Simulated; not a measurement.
# ThAs, PBE: a self-consistent calculation at fixed positions

Program: an electronic-structure code (development build), plane waves with its own PAW datasets. The cell is a known structure type with other elements put in, then strained and with its atoms displaced. It was generated, and needn't be a real material.

## Input

Lengths are in Å, energies in eV and positions fractional. Keys for the starting density, mixing and convergence are left out.

```yaml
crystal:
  lattice:
    - [0.007941, 2.966128, 2.973771]
    - [2.989641, 0.002536, 2.979176]
    - [2.975238, 2.95713, 0.016939]
  atoms:
    - { symbol: Th, position: [0.980137, 0.015448, 0.010703] }
    - { symbol: As, position: [0.503575, 0.489225, 0.491604] }
kpoints:
  mp_grid: { grid: [5, 5, 5], shift: [0.0, 0.0, 0.5] }
magnetization:
  spin_polarized: false
scf:
  occupations: { method: fermi_dirac }
  lower_state_search: "off"
hamiltonian:
  pseudopotentials: { kind: paw }
  xc: pbe
basis:
  ecutwfc: 420
```

## Result

- Free energy: -18092.5134 eV per cell, -9046.2567 eV per atom (its zero depends on the PAW datasets)
- Energy extrapolated to zero smearing: -18092.4921 eV per cell
- Valence electrons: 27
- k-points at the start of the run: 63
- Spin: not polarised

Electrons near each atom are the smooth valence density's integral over a sphere (radii in Å: Th 1.40, As 1.40). The spheres may overlap, only waves up to 11 Å⁻¹ are summed, and the values aren't ionic charges.

| Atom | Electrons |
|---|---|
| Th 1 | 8.56 |
| As 2 | 14.40 |

Long-wave Fourier components of the smooth valence density, as its integral over the cell times exp(-iG·r), in electrons:

| h k l | d, Å | Re | Im |
|---|---|---|---|
| 1 1 1 | 3.439 | -6.09 | -1.28 |
| 0 1 0 | 3.435 | -6.13 | -1.23 |
| 1 0 0 | 3.427 | -6.18 | 0.86 |
| 0 0 1 | 3.413 | -6.13 | -0.91 |
| 0 1 1 | 2.978 | 13.7 | 0.60 |
| 1 1 0 | 2.968 | 13.7 | 0.56 |
| 1 0 1 | 2.960 | 13.7 | 0.51 |
| 1 2 1 | 2.110 | 8.76 | 1.07 |
| 1 -1 0 | 2.102 | 8.76 | -0.39 |
| 2 1 1 | 2.100 | 8.79 | 0.68 |
| 1 1 2 | 2.097 | 8.70 | 0.99 |
| 1 0 -1 | 2.095 | 8.73 | -0.32 |
| 0 1 -1 | 2.092 | 8.77 | 0.07 |
| 0 2 1 | 1.799 | -5.67 | -1.32 |

This state isn't known to be the ground state.
